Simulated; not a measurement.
# SNi2Lu3O6, PBE: a self-consistent calculation at fixed positions

Program: an electronic-structure code (development build), plane waves with its own PAW datasets. The cell is a known structure type with other elements put in, then strained and with its atoms displaced. It was generated, and needn't be a real material.

## Input

Lengths are in Å, energies in eV and positions fractional. Keys for the starting density, mixing and convergence are left out.

```yaml
crystal:
  lattice:
    - [2.776391, 4.738437, -0.027358]
    - [2.803872, -4.754319, -0.00925]
    - [1.905855, 0.004479, -5.04244]
  atoms:
    - { symbol: S, position: [0.032303, 0.034081, 0.989003] }
    - { symbol: Ni, position: [0.318045, 0.698651, 0.047869] }
    - { symbol: Ni, position: [0.681087, 0.340261, 0.014079] }
    - { symbol: Lu, position: [0.153108, 0.827618, 0.492651] }
    - { symbol: Lu, position: [0.826154, 0.161169, 0.502896] }
    - { symbol: Lu, position: [0.505648, 0.488268, 0.495743] }
    - { symbol: O, position: [0.75084, 0.76025, 0.766761] }
    - { symbol: O, position: [0.237235, 0.235744, 0.254868] }
    - { symbol: O, position: [0.408599, 0.092319, 0.776562] }
    - { symbol: O, position: [0.944943, 0.572413, 0.245224] }
    - { symbol: O, position: [0.579903, 0.929422, 0.222213] }
    - { symbol: O, position: [0.06244, 0.409381, 0.776761] }
kpoints:
  mp_grid: { grid: [4, 4, 4], shift: [0.0, 0.0, 0.5] }
magnetization:
  spin_polarized: false
scf:
  occupations: { method: fermi_dirac }
  lower_state_search: "off"
hamiltonian:
  pseudopotentials: { kind: paw }
  xc: pbe
basis:
  ecutwfc: 420
```

## Result

- Free energy: -60183.4475 eV per cell, -5015.2873 eV per atom (its zero depends on the PAW datasets)
- Energy extrapolated to zero smearing: -60183.2627 eV per cell
- Valence electrons: 153
- k-points at the start of the run: 32
- Spin: not polarised

Electrons near each atom are the smooth valence density's integral over a sphere (radii in Å: S 1.32, Ni 1.38, Lu 1.40, O 0.95). The spheres may overlap, only waves up to 11 Å⁻¹ are summed, and the values aren't ionic charges.

| Atom | Electrons |
|---|---|
| S 1 | 5.30 |
| Ni 2 | 18.06 |
| Ni 3 | 17.65 |
| Lu 4 | 23.38 |
| Lu 5 | 23.34 |
| Lu 6 | 23.19 |
| O 7 | 5.66 |
| O 8 | 5.71 |
| O 9 | 5.70 |
| O 10 | 5.80 |
| O 11 | 5.69 |
| O 12 | 5.67 |

Long-wave Fourier components of the smooth valence density, as its integral over the cell times exp(-iG·r), in electrons:

| h k l | d, Å | Re | Im |
|---|---|---|---|
| 0 0 1 | 5.030 | -24.9 | -7.19 |
| 1 -1 0 | 4.746 | -16.8 | -5.14 |
| 0 1 0 | 4.578 | -8.66 | -1.12 |
| 1 0 0 | 4.552 | -7.11 | 0.77 |
| 0 1 1 | 4.085 | -4.53 | 3.82 |
| 1 0 1 | 4.077 | -15.4 | 0.66 |
| 1 -1 1 | 3.459 | -15.1 | 5.68 |
| 1 -1 -1 | 3.445 | -17.5 | -4.84 |
| 0 1 -1 | 2.955 | -12.0 | -0.97 |
| 1 0 -1 | 2.943 | -5.05 | -3.60 |
| 1 1 1 | 2.751 | -24.0 | -13.5 |
| 1 -2 0 | 2.712 | -19.5 | 9.48 |
| 2 -1 0 | 2.696 | -23.8 | 2.31 |
| 1 1 0 | 2.603 | 50.0 | -0.36 |

This state isn't known to be the ground state.
